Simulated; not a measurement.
# Sr2Ga2H2Si2, Hartree-Fock: a self-consistent calculation at fixed positions

Program: an electronic-structure code (development build), plane waves with its own PAW datasets. The cell is strained, with displaced atoms. It was generated, and needn't be a real material.

## Input

Lengths are in Å, energies in eV and positions fractional. Keys for the starting density, mixing and convergence are left out.

```yaml
crystal:
  lattice:
    - [6.462303, 3.745473, -0.018528]
    - [-2.126176, 3.697105, 0.103312]
    - [-0.072766, 0.10048, 5.176292]
  atoms:
    - { symbol: Sr, position: [0.99536, 0.010894, 0.981546] }
    - { symbol: Sr, position: [0.511616, 0.500776, 0.988618] }
    - { symbol: Ga, position: [0.329251, 0.023984, 0.567052] }
    - { symbol: Ga, position: [0.840596, 0.503716, 0.549995] }
    - { symbol: H, position: [0.342512, 0.011255, 0.928432] }
    - { symbol: H, position: [0.835939, 0.484798, 0.896521] }
    - { symbol: Si, position: [0.172752, 0.491947, 0.425548] }
    - { symbol: Si, position: [0.669353, 0.983405, 0.445801] }
kpoints:
  mp_grid: { grid: [2, 3, 2], shift: [0, 0, 0] }
magnetization:
  spin_polarized: false
scf:
  occupations: { method: gaussian, width: 0.0718 }
hamiltonian:
  pseudopotentials: { kind: paw }
  xc: hf
basis:
  ecutwfc: 420
```

## Result

The hybrid ran on the mesh above. Its free energy and density were then corrected to a 3×4×4 mesh, by adding the change that a PBE run showed between the two meshes.

- Free energy: -15775.7896 eV per cell, -1971.9737 eV per atom (its zero depends on the PAW datasets)
- Valence electrons: 56
- k-points at the start of the run: 8
- Spin: not polarised

Electrons near each atom are the smooth valence density's integral over a sphere (radii in Å: Sr 1.40, Ga 1.40, H 0.66, Si 1.40). The spheres may overlap, only waves up to 11 Å⁻¹ are summed, and the values aren't ionic charges.

| Atom | Electrons |
|---|---|
| Sr 1 | 7.95 |
| Sr 2 | 7.94 |
| Ga 3 | 12.01 |
| Ga 4 | 12.06 |
| H 5 | 0.69 |
| H 6 | 0.72 |
| Si 7 | 3.30 |
| Si 8 | 3.30 |

Long-wave Fourier components of the smooth valence density, as its integral over the cell times exp(-iG·r), in electrons:

| h k l | d, Å | Re | Im |
|---|---|---|---|
| 1 0 0 | 7.469 | 0.65 | 0.42 |
| 0 0 1 | 5.172 | -10.0 | 8.20 |
| 1 0 -1 | 4.262 | -1.44 | 0.54 |
| 0 1 0 | 4.261 | -0.13 | -1.78 |
| 1 0 1 | 4.242 | -0.21 | 0.45 |
| 2 0 0 | 3.735 | -1.28 | 15.5 |
| 1 1 0 | 3.707 | -3.33 | -15.3 |
| 1 -1 0 | 3.696 | 0.04 | -15.8 |
| 0 1 1 | 3.369 | 1.09 | 1.75 |
| 0 1 -1 | 3.214 | -0.20 | -0.54 |
| 1 -1 -1 | 3.072 | 9.39 | 14.3 |
| 1 1 1 | 3.071 | 26.8 | 7.65 |
| 2 0 -1 | 3.035 | 25.1 | -10.3 |
| 2 0 1 | 3.020 | 10.6 | -14.6 |

This state isn't known to be the ground state.
